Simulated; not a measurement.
# V4O12Li4, PBE +U: a self-consistent calculation at fixed positions

Program: an electronic-structure code (development build), plane waves with its own PAW datasets. The cell is a known structure type with other elements put in, at an estimated volume. It was generated, and needn't be a real material.

## Input

Lengths are in Å, energies in eV and positions fractional. Keys for the starting density, mixing and convergence are left out.

```yaml
crystal:
  lattice:
    - [5.11258623, 0.0, 0.0]
    - [-2.55629362, 4.42763299, 0.0]
    - [-5.11258724, 2.95175466, 9.17597996]
  atoms:
    - { symbol: V, position: [6.0e-05, 0.99994, 9.0e-05] }
    - { symbol: V, position: [6.0e-05, 0.99994, 0.50009] }
    - { symbol: V, position: [0.50006, 0.49994, 0.25009] }
    - { symbol: V, position: [0.50006, 0.49994, 0.75009] }
    - { symbol: O, position: [0.11231, 0.28041, 0.09513] }
    - { symbol: O, position: [0.11231, 0.28041, 0.59513] }
    - { symbol: O, position: [0.71959, 0.64164, 0.09513] }
    - { symbol: O, position: [0.71959, 0.64164, 0.59513] }
    - { symbol: O, position: [0.35836, 0.88769, 0.09513] }
    - { symbol: O, position: [0.35836, 0.88769, 0.59513] }
    - { symbol: O, position: [0.21959, 0.38769, 0.34513] }
    - { symbol: O, position: [0.21959, 0.38769, 0.84513] }
    - { symbol: O, position: [0.85836, 0.78041, 0.34513] }
    - { symbol: O, position: [0.85836, 0.78041, 0.84513] }
    - { symbol: O, position: [0.61231, 0.14164, 0.34513] }
    - { symbol: O, position: [0.61231, 0.14164, 0.84513] }
    - { symbol: Li, position: [0.2815, 0.7185, 0.42225] }
    - { symbol: Li, position: [0.2815, 0.7185, 0.92225] }
    - { symbol: Li, position: [0.7815, 0.2185, 0.17225] }
    - { symbol: Li, position: [0.7815, 0.2185, 0.67225] }
kpoints:
  mp_grid: { grid: [4, 4, 2], shift: [0.0, 0.0, 0.5] }
magnetization:
  spin_polarized: true
scf:
  occupations: { method: methfessel_paxton, width: 0.02 }
hamiltonian:
  pseudopotentials: { kind: paw }
  xc: pbe
  hubbard:
    projectors: all-electron-ortho-atomic
    sites: [{ species: V, l: d, u_eff: 5.21 }]
basis:
  ecutwfc: 420
```

## Result

- Free energy: -19269.2504 eV per cell, -963.4625 eV per atom (its zero depends on the PAW datasets)
- Energy extrapolated to zero smearing: -19269.2504 eV per cell
- Valence electrons: 136
- k-points at the start of the run: 16 (the crystal's symmetry wasn't imposed)
- Spin: collinear, with every site's spin moment under 0.01 μB

Electrons near each atom are the smooth valence density's integral over a sphere (radii in Å: V 1.40, O 0.95, Li 1.40). The spheres may overlap, only waves up to 11 Å⁻¹ are summed, and the values aren't ionic charges.

| Atom | Electrons |
|---|---|
| V 1 | 12.91 |
| V 2 | 12.91 |
| V 3 | 12.91 |
| V 4 | 12.91 |
| O 5 | 5.64 |
| O 6 | 5.64 |
| O 7 | 5.64 |
| O 8 | 5.64 |
| O 9 | 5.64 |
| O 10 | 5.64 |
| O 11 | 5.64 |
| O 12 | 5.64 |
| O 13 | 5.64 |
| O 14 | 5.64 |
| O 15 | 5.64 |
| O 16 | 5.64 |
| Li 17 | 3.24 |
| Li 18 | 3.24 |
| Li 19 | 3.24 |
| Li 20 | 3.24 |

Long-wave Fourier components of the smooth valence density, as the integral over the cell of the density times exp(-iG·r), in electrons:

| h k l | d, Å | Re | Im |
|---|---|---|---|
| 0 1 2 | 3.724 | 36.8 | 7.38 |
| 1 -1 0 | 3.724 | 36.8 | 7.38 |
| 1 0 -2 | 3.724 | 36.8 | -7.38 |
| 0 1 -2 | 2.717 | 27.5 | 7.14 |
| 1 -1 -4 | 2.717 | 27.5 | 7.14 |
| 1 0 2 | 2.717 | 27.5 | -7.14 |
| 1 -2 -2 | 2.556 | 13.0 | 0.00 |
| 1 1 0 | 2.556 | 13.0 | 0.00 |
| 2 -1 -2 | 2.556 | 13.0 | 0.00 |
| 0 0 4 | 2.294 | -7.70 | -23.4 |
| 1 -2 0 | 2.233 | -30.7 | -12.2 |
| 1 -2 -4 | 2.233 | 30.7 | -12.2 |
| 1 1 -2 | 2.233 | 30.7 | -12.2 |
| 1 1 2 | 2.233 | -30.7 | -12.2 |

This state isn't known to be the ground state.
